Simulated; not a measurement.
# Tl6Pr2, PBE +U: a self-consistent calculation at fixed positions

Program: an electronic-structure code (development build), plane waves with its own PAW datasets. The cell matches entry 1537772 of the Crystallography Open Database, at 0.985 times its volume per atom.

## Input

Lengths are in Å, energies in eV and positions fractional. Keys for the starting density, mixing and convergence are left out.

```yaml
crystal:
  lattice:
    - [4.72856154, 0.0, 0.0]
    - [0.0, 4.72856154, 0.0]
    - [0.0, 0.0, 9.45712308]
  atoms:
    - { symbol: Tl, position: [0.0, 0.5, 0.25] }
    - { symbol: Tl, position: [0.0, 0.5, 0.75] }
    - { symbol: Tl, position: [0.5, 0.0, 0.25] }
    - { symbol: Tl, position: [0.5, 0.0, 0.75] }
    - { symbol: Tl, position: [0.5, 0.5, 0.0] }
    - { symbol: Tl, position: [0.5, 0.5, 0.5] }
    - { symbol: Pr, position: [0.0, 0.0, 0.0], spin: 2.0 }
    - { symbol: Pr, position: [0.0, 0.0, 0.5], spin: -2.0 }
kpoints:
  mp_grid: { grid: [4, 4, 2], shift: [0.5, 0.5, 0.0] }
magnetization:
  spin_polarized: true
scf:
  occupations: { method: fermi_dirac }
hamiltonian:
  pseudopotentials: { kind: paw }
  xc: pbe
  hubbard:
    projectors: all-electron-ortho-atomic
    sites: [{ species: Pr, l: f, u_eff: 3.46 }]
basis:
  ecutwfc: 420
```

## Result

- Free energy: -82535.0655 eV per cell, -10316.8832 eV per atom (its zero depends on the PAW datasets)
- Energy extrapolated to zero smearing: -82534.9996 eV per cell
- Valence electrons: 104
- k-points at the start of the run: 16 (the crystal's symmetry wasn't imposed)
- Spin: collinear
- Total spin moment of the cell: about 0.0 μB

Electrons near each atom are the smooth valence density's integral over a sphere (radii in Å: Tl 1.40, Pr 1.40). The spheres may overlap, only waves up to 11 Å⁻¹ are summed, and the values aren't ionic charges. The spin moments are the program's own, from other spheres that don't overlap.

| Atom | Electrons | Spin moment, μB |
|---|---|---|
| Tl 1 | 11.35 | 0.00 |
| Tl 2 | 11.35 | 0.00 |
| Tl 3 | 11.35 | 0.00 |
| Tl 4 | 11.35 | 0.00 |
| Tl 5 | 11.35 | 0.01 |
| Tl 6 | 11.35 | -0.01 |
| Pr 7 | 10.42 | 2.07 |
| Pr 8 | 10.42 | -2.07 |

Long-wave Fourier components of the smooth valence density, as its integral over the cell times exp(-iG·r), in electrons:

| h k l | d, Å | Re | Im |
|---|---|---|---|
| 0 0 2 | 4.729 | -1.88 | 0.00 |
| 0 1 0 | 4.729 | -1.87 | 0.00 |
| 1 0 0 | 4.729 | -1.87 | 0.00 |
| 0 1 2 | 3.344 | -2.72 | 0.00 |
| 0 1 -2 | 3.344 | -2.73 | 0.00 |
| 1 0 2 | 3.344 | -2.72 | 0.00 |
| 1 0 -2 | 3.344 | -2.73 | 0.00 |
| 1 1 0 | 3.344 | -2.73 | 0.00 |
| 1 -1 0 | 3.344 | -2.73 | 0.00 |
| 1 1 2 | 2.730 | 46.6 | 0.00 |
| 1 1 -2 | 2.730 | 46.6 | 0.00 |
| 1 -1 2 | 2.730 | 46.6 | 0.00 |
| 1 -1 -2 | 2.730 | 46.6 | 0.00 |
| 0 1 3 | 2.623 | 0.03 | 0.00 |

This state isn't known to be the ground state. An open f shell has many self-consistent states, and a run often ends in a higher one.
